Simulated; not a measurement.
# Cl12Mo4, PBE: a self-consistent calculation at fixed positions

Program: an electronic-structure code (development build), plane waves with its own PAW datasets. The cell is disordered. It was generated, and needn't be a real material.

## Input

Lengths are in Å, energies in eV and positions fractional. Keys for the starting density, mixing and convergence are left out.

```yaml
crystal:
  lattice:
    - [7.691306, 0.255858, -0.312379]
    - [-1.988414, 6.698781, -0.5444]
    - [0.143298, -0.590791, 7.288866]
  atoms:
    - { symbol: Cl, position: [0.07445, 0.748835, 0.452824] }
    - { symbol: Cl, position: [0.66413, 0.457007, 0.817574] }
    - { symbol: Cl, position: [0.91959, 0.558249, 0.118717] }
    - { symbol: Cl, position: [0.888004, 0.320202, 0.407097] }
    - { symbol: Mo, position: [0.293108, 0.450314, 0.507461] }
    - { symbol: Mo, position: [0.516252, 0.966767, 0.36982] }
    - { symbol: Cl, position: [0.442651, 0.858153, 0.753344] }
    - { symbol: Cl, position: [0.980076, 0.720519, 0.800629] }
    - { symbol: Cl, position: [0.218611, 0.082966, 0.697295] }
    - { symbol: Cl, position: [0.257141, 0.742389, 0.039082] }
    - { symbol: Mo, position: [0.829851, 0.100297, 0.737684] }
    - { symbol: Mo, position: [0.072918, 0.07899, 0.128892] }
    - { symbol: Cl, position: [0.700608, 0.592881, 0.493343] }
    - { symbol: Cl, position: [0.345428, 0.395846, 0.969134] }
    - { symbol: Cl, position: [0.678563, 0.820912, 0.01219] }
    - { symbol: Cl, position: [0.567497, 0.171496, 0.030473] }
kpoints:
  mp_grid: { grid: [3, 3, 3], shift: [0.5, 0.5, 0.5] }
magnetization:
  spin_polarized: false
scf:
  occupations: { method: fermi_dirac }
  lower_state_search: "off"
hamiltonian:
  pseudopotentials: { kind: paw }
  xc: pbe
basis:
  ecutwfc: 420
```

## Result

- Free energy: -32757.0029 eV per cell, -2047.3127 eV per atom (its zero depends on the PAW datasets)
- Energy extrapolated to zero smearing: -32756.4586 eV per cell
- Valence electrons: 140
- k-points at the start of the run: 14
- Spin: not polarised

Electrons near each atom are the smooth valence density's integral over a sphere (radii in Å: Cl 1.28, Mo 1.40). The spheres may overlap, only waves up to 11 Å⁻¹ are summed, and the values aren't ionic charges.

| Atom | Electrons |
|---|---|
| Cl 1 | 6.05 |
| Cl 2 | 6.06 |
| Cl 3 | 6.04 |
| Cl 4 | 6.05 |
| Mo 5 | 11.87 |
| Mo 6 | 11.87 |
| Cl 7 | 6.10 |
| Cl 8 | 6.09 |
| Cl 9 | 6.07 |
| Cl 10 | 6.07 |
| Mo 11 | 11.89 |
| Mo 12 | 11.88 |
| Cl 13 | 6.06 |
| Cl 14 | 6.06 |
| Cl 15 | 6.08 |
| Cl 16 | 6.08 |

Long-wave Fourier components of the smooth valence density, as the integral over the cell of the density times exp(-iG·r), in electrons:

| h k l | d, Å | Re | Im |
|---|---|---|---|
| 1 0 0 | 7.444 | 1.43 | -0.42 |
| 0 0 1 | 7.204 | 1.17 | 6.80 |
| 0 1 0 | 6.689 | 9.65 | 0.66 |
| 1 -1 0 | 5.761 | -2.91 | 4.58 |
| 0 1 -1 | 5.383 | 7.66 | 0.92 |
| 1 0 -1 | 5.357 | 9.56 | 5.02 |
| 1 0 1 | 5.013 | -2.70 | 1.17 |
| 1 -1 1 | 4.727 | 5.25 | -1.29 |
| 0 1 1 | 4.530 | 8.42 | -0.41 |
| 1 1 0 | 4.443 | -0.05 | 0.96 |
| 1 -1 -1 | 4.301 | 7.07 | -13.7 |
| 1 1 -1 | 4.071 | 11.2 | -11.7 |
| 2 0 0 | 3.722 | -0.70 | 1.25 |
| 2 -1 0 | 3.676 | 11.3 | -18.1 |

This state isn't known to be the ground state.
